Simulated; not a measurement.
# Sr2Si2Zn2, a composed functional: a self-consistent calculation at fixed positions

Program: an electronic-structure code (development build), plane waves with its own PAW datasets. The cell is a known structure type with other elements put in, then strained and with its atoms displaced. It was generated, and needn't be a real material.

## Input

Lengths are in Å, energies in eV and positions fractional. Keys for the starting density, mixing and convergence are left out.

```yaml
crystal:
  lattice:
    - [2.148537, 3.736255, -0.080669]
    - [-2.079886, 3.696619, -0.084389]
    - [0.008211, -0.210337, 9.398805]
  atoms:
    - { symbol: Sr, position: [0.976079, 0.986799, 0.003373] }
    - { symbol: Sr, position: [0.996846, 0.980549, 0.489877] }
    - { symbol: Si, position: [0.326425, 0.327615, 0.216735] }
    - { symbol: Si, position: [0.663773, 0.671732, 0.759299] }
    - { symbol: Zn, position: [0.382152, 0.325594, 0.713] }
    - { symbol: Zn, position: [0.654492, 0.618529, 0.280466] }
kpoints:
  mp_grid: { grid: [4, 4, 1], shift: [0, 0, 0] }
magnetization:
  spin_polarized: false
scf:
  occupations: { method: cold, width: 0.0142 }
hamiltonian:
  pseudopotentials: { kind: paw }
  xc: { preset: r2scan0, exx: 0.294 }
basis:
  ecutwfc: 500
```

## Result

The hybrid ran on the mesh above. Its free energy and density were then corrected to a 5×5×2 mesh, by adding the change that an r2SCAN run showed between the two meshes.

- Free energy: -15037.1814 eV per cell, -2506.1969 eV per atom (its zero depends on the PAW datasets)
- Valence electrons: 52
- k-points at the start of the run: 10
- Spin: not polarised

Electrons near each atom are the smooth valence density's integral over a sphere (radii in Å: Sr 1.40, Si 1.40, Zn 1.40). The spheres may overlap, only waves up to 11 Å⁻¹ are summed, and the values aren't ionic charges.

| Atom | Electrons |
|---|---|
| Sr 1 | 8.00 |
| Sr 2 | 8.02 |
| Si 3 | 3.27 |
| Si 4 | 3.23 |
| Zn 5 | 11.40 |
| Zn 6 | 11.38 |

Long-wave Fourier components of the smooth valence density, as the integral over the cell of the density times exp(-iG·r), in electrons:

| h k l | d, Å | Re | Im |
|---|---|---|---|
| 0 0 1 | 9.392 | -3.87 | -0.79 |
| 0 0 2 | 4.696 | -9.80 | -0.93 |
| 1 1 0 | 3.713 | 5.50 | 1.85 |
| 1 0 0 | 3.704 | -2.60 | 2.33 |
| 0 1 0 | 3.645 | -1.53 | -0.81 |
| 1 1 -1 | 3.507 | 15.1 | 1.82 |
| 1 0 -1 | 3.470 | -8.33 | 2.51 |
| 0 1 -1 | 3.426 | -9.12 | -1.80 |
| 1 0 1 | 3.422 | 12.9 | -1.58 |
| 1 1 1 | 3.402 | -14.2 | -1.04 |
| 0 1 1 | 3.371 | 13.3 | 2.32 |
| 0 0 3 | 3.131 | 9.54 | -0.79 |
| 1 1 -2 | 2.978 | 5.90 | 1.15 |
| 1 0 -2 | 2.937 | 25.3 | -2.17 |

This state isn't known to be the ground state.
